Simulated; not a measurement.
# F3RbCa, r2SCAN: a self-consistent calculation at fixed positions

Program: an electronic-structure code (development build), plane waves with its own PAW datasets. The cell is a slab in vacuum. It was generated, and needn't be a real material.

## Input

Lengths are in Å, energies in eV and positions fractional. Keys for the starting density, mixing and convergence are left out.

```yaml
crystal:
  lattice:
    - [4.447103, 0.0, 0.0]
    - [-0.21075, 4.403096, 0.0]
    - [0.0, 0.0, 13.342751]
  atoms:
    - { symbol: F, position: [0.513278, 0.012599, 0.087162] }
    - { symbol: F, position: [0.004219, 0.496054, 0.081306] }
    - { symbol: F, position: [0.52033, 0.511089, 0.252574] }
    - { symbol: Rb, position: [0.029821, 0.005115, 0.247673] }
    - { symbol: Ca, position: [0.515705, 0.488294, 0.079113] }
kpoints:
  mp_grid: { grid: [4, 4, 1], shift: [0.0, 0.5, 0.0] }
magnetization:
  spin_polarized: false
scf:
  occupations: { method: fermi_dirac }
  lower_state_search: "off"
hamiltonian:
  pseudopotentials: { kind: paw }
  xc: r2scan
basis:
  ecutwfc: 500
```

## Result

- Free energy: -7537.5978 eV per cell, -1507.5196 eV per atom (its zero depends on the PAW datasets)
- Energy extrapolated to zero smearing: -7537.5978 eV per cell
- Valence electrons: 40
- k-points at the start of the run: 8
- Spin: not polarised

Electrons near each atom are the smooth valence density's integral over a sphere (radii in Å: F 0.96, Rb 1.40, Ca 1.40). The spheres may overlap, only waves up to 11 Å⁻¹ are summed, and the values aren't ionic charges.

| Atom | Electrons |
|---|---|
| F 1 | 6.75 |
| F 2 | 6.74 |
| F 3 | 6.69 |
| Rb 4 | 7.44 |
| Ca 5 | 8.61 |

Long-wave Fourier components of the smooth valence density, as the integral over the cell of the density times exp(-iG·r), in electrons:

| h k l | d, Å | Re | Im |
|---|---|---|---|
| 0 0 1 | 13.343 | 20.5 | -27.2 |
| 0 0 2 | 6.671 | -3.00 | -19.1 |
| 0 0 3 | 4.448 | 0.44 | -7.63 |
| 1 0 0 | 4.442 | -7.65 | 0.79 |
| 0 1 0 | 4.403 | -7.64 | -0.93 |
| 1 0 1 | 4.215 | -5.42 | 5.12 |
| 1 0 -1 | 4.215 | -5.97 | -3.37 |
| 0 1 1 | 4.181 | -6.29 | 2.77 |
| 0 1 -1 | 4.181 | -5.64 | -4.83 |
| 1 0 2 | 3.697 | -1.30 | 5.98 |
| 1 0 -2 | 3.697 | -2.90 | -4.61 |
| 0 1 2 | 3.675 | -3.93 | 4.05 |
| 0 1 -2 | 3.675 | -1.97 | -5.70 |
| 0 0 4 | 3.336 | 2.11 | -15.9 |

This state isn't known to be the ground state.
